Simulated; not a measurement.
# Ba2Br2F2, a composed functional: a self-consistent calculation at fixed positions

Program: an electronic-structure code (development build), plane waves with its own PAW datasets. The cell is a known structure type with other elements put in, at an estimated volume, with no exact symmetry. It was generated, and needn't be a real material.

## Input

Lengths are in Å, energies in eV and positions fractional. Keys for the starting density, mixing and convergence are left out.

```yaml
crystal:
  lattice:
    - [4.51661995, 0.012343, 0.00017074]
    - [0.012343, 4.54915211, -0.00692197]
    - [0.00028192, -0.01142577, 7.45706897]
  atoms:
    - { symbol: Ba, position: [0.222566, 0.24642, 0.185715] }
    - { symbol: Ba, position: [0.639732, 0.677155, 0.82529] }
    - { symbol: Br, position: [0.194902, 0.260965, 0.666154] }
    - { symbol: Br, position: [0.827286, 0.768373, 0.403393] }
    - { symbol: F, position: [0.727381, 0.162475, 0.97034] }
    - { symbol: F, position: [0.238313, 0.776536, 0.069586] }
kpoints:
  mp_grid: { grid: [4, 4, 3], shift: [0.0, 0.0, 0.0] }
magnetization:
  spin_polarized: false
scf:
  occupations: { method: fermi_dirac, width: 0.0236 }
  lower_state_search: "off"
hamiltonian:
  pseudopotentials: { kind: paw }
  xc: { exchange: b88, correlation: lda }
basis:
  ecutwfc: 420
```

## Result

- Free energy: -19394.7370 eV per cell, -3232.4562 eV per atom (its zero depends on the PAW datasets)
- Energy extrapolated to zero smearing: -19394.7370 eV per cell
- Valence electrons: 48
- k-points at the start of the run: 26
- Spin: not polarised

Electrons near each atom are the smooth valence density's integral over a sphere (radii in Å: Ba 1.40, Br 1.40, F 0.96). The spheres may overlap, only waves up to 11 Å⁻¹ are summed, and the values aren't ionic charges.

| Atom | Electrons |
|---|---|
| Ba 1 | 7.40 |
| Ba 2 | 7.40 |
| Br 3 | 6.20 |
| Br 4 | 6.17 |
| F 5 | 6.74 |
| F 6 | 6.77 |

Long-wave Fourier components of the smooth valence density, as its integral over the cell times exp(-iG·r), in electrons:

| h k l | d, Å | Re | Im |
|---|---|---|---|
| 0 0 1 | 7.457 | 11.5 | -0.03 |
| 0 1 0 | 4.549 | 2.19 | 0.25 |
| 1 0 0 | 4.517 | 0.73 | -1.58 |
| 0 1 -1 | 3.889 | 1.86 | 1.54 |
| 0 1 1 | 3.878 | 4.00 | -3.42 |
| 1 0 1 | 3.863 | -10.0 | -4.76 |
| 1 0 -1 | 3.863 | 2.21 | 3.07 |
| 0 0 2 | 3.728 | 2.84 | -1.71 |
| 1 1 0 | 3.214 | -1.19 | -0.17 |
| 1 -1 0 | 3.196 | 2.81 | 2.58 |
| 1 1 -1 | 2.954 | 7.66 | 1.15 |
| 1 1 1 | 2.949 | 13.4 | -0.35 |
| 1 -1 1 | 2.940 | -13.2 | 3.73 |
| 1 -1 -1 | 2.936 | -7.75 | -0.14 |

This state isn't known to be the ground state.
